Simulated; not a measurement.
# Cr2V2O6, a composed functional: a self-consistent calculation at fixed positions

Program: an electronic-structure code (development build), plane waves with its own PAW datasets. The cell is a known structure type with other elements put in, at an estimated volume. It was generated, and needn't be a real material.

## Input

Lengths are in Å, energies in eV and positions fractional. Keys for the starting density, mixing and convergence are left out.

```yaml
crystal:
  lattice:
    - [5.07517903, 0.0, 0.0]
    - [-2.53759001, 4.395236, 0.0]
    - [-2.53759001, 1.46507535, 4.67930902]
  atoms:
    - { symbol: Cr, position: [0.35605, 0.64395, 0.06815] }
    - { symbol: Cr, position: [0.64395, 0.35605, 0.93185] }
    - { symbol: V, position: [0.14676, 0.85324, 0.44028] }
    - { symbol: V, position: [0.85324, 0.14676, 0.55972] }
    - { symbol: O, position: [0.56275, 0.77953, 0.73437] }
    - { symbol: O, position: [0.22047, 0.04885, 0.73437] }
    - { symbol: O, position: [0.95115, 0.43725, 0.73437] }
    - { symbol: O, position: [0.43725, 0.22047, 0.26563] }
    - { symbol: O, position: [0.77953, 0.95115, 0.26563] }
    - { symbol: O, position: [0.04885, 0.56275, 0.26563] }
kpoints:
  mp_grid: { grid: [4, 4, 4], shift: [0.0, 0.0, 0.0] }
magnetization:
  spin_polarized: false
scf:
  occupations: { method: tetrahedron }
  lower_state_search: "off"
hamiltonian:
  pseudopotentials: { kind: paw }
  xc: { exchange: slater, correlation: pbe }
basis:
  ecutwfc: 420
```

## Result

- Free energy: -15554.6400 eV per cell, -1555.4640 eV per atom (its zero depends on the PAW datasets)
- Valence electrons: 90
- k-points at the start of the run: 14
- Spin: not polarised

Electrons near each atom are the smooth valence density's integral over a sphere (radii in Å: Cr 1.40, V 1.40, O 0.95). The spheres may overlap, only waves up to 11 Å⁻¹ are summed, and the values aren't ionic charges.

| Atom | Electrons |
|---|---|
| Cr 1 | 13.41 |
| Cr 2 | 13.41 |
| V 3 | 13.34 |
| V 4 | 13.34 |
| O 5 | 5.64 |
| O 6 | 5.64 |
| O 7 | 5.64 |
| O 8 | 5.64 |
| O 9 | 5.64 |
| O 10 | 5.64 |

Long-wave Fourier components of the smooth valence density, as its integral over the cell times exp(-iG·r), in electrons:

| h k l | d, Å | Re | Im |
|---|---|---|---|
| 0 0 1 | 4.679 | -1.57 | 0.00 |
| 0 1 0 | 4.194 | 0.59 | 0.00 |
| 1 0 0 | 4.194 | 0.59 | 0.00 |
| 1 -1 -1 | 4.194 | 0.59 | 0.00 |
| 0 1 1 | 3.725 | -13.1 | 0.00 |
| 1 0 -1 | 3.725 | -13.1 | 0.00 |
| 1 -1 0 | 3.725 | -13.1 | 0.00 |
| 1 0 1 | 2.743 | -26.4 | 0.00 |
| 0 1 -1 | 2.743 | -26.4 | 0.00 |
| 1 -1 -2 | 2.743 | -26.4 | 0.00 |
| 1 1 0 | 2.538 | 19.8 | 0.00 |
| 1 -2 -1 | 2.538 | 19.8 | 0.00 |
| 2 -1 -1 | 2.538 | 19.8 | 0.00 |
| 0 1 2 | 2.366 | 0.42 | 0.00 |

This state isn't known to be the ground state.
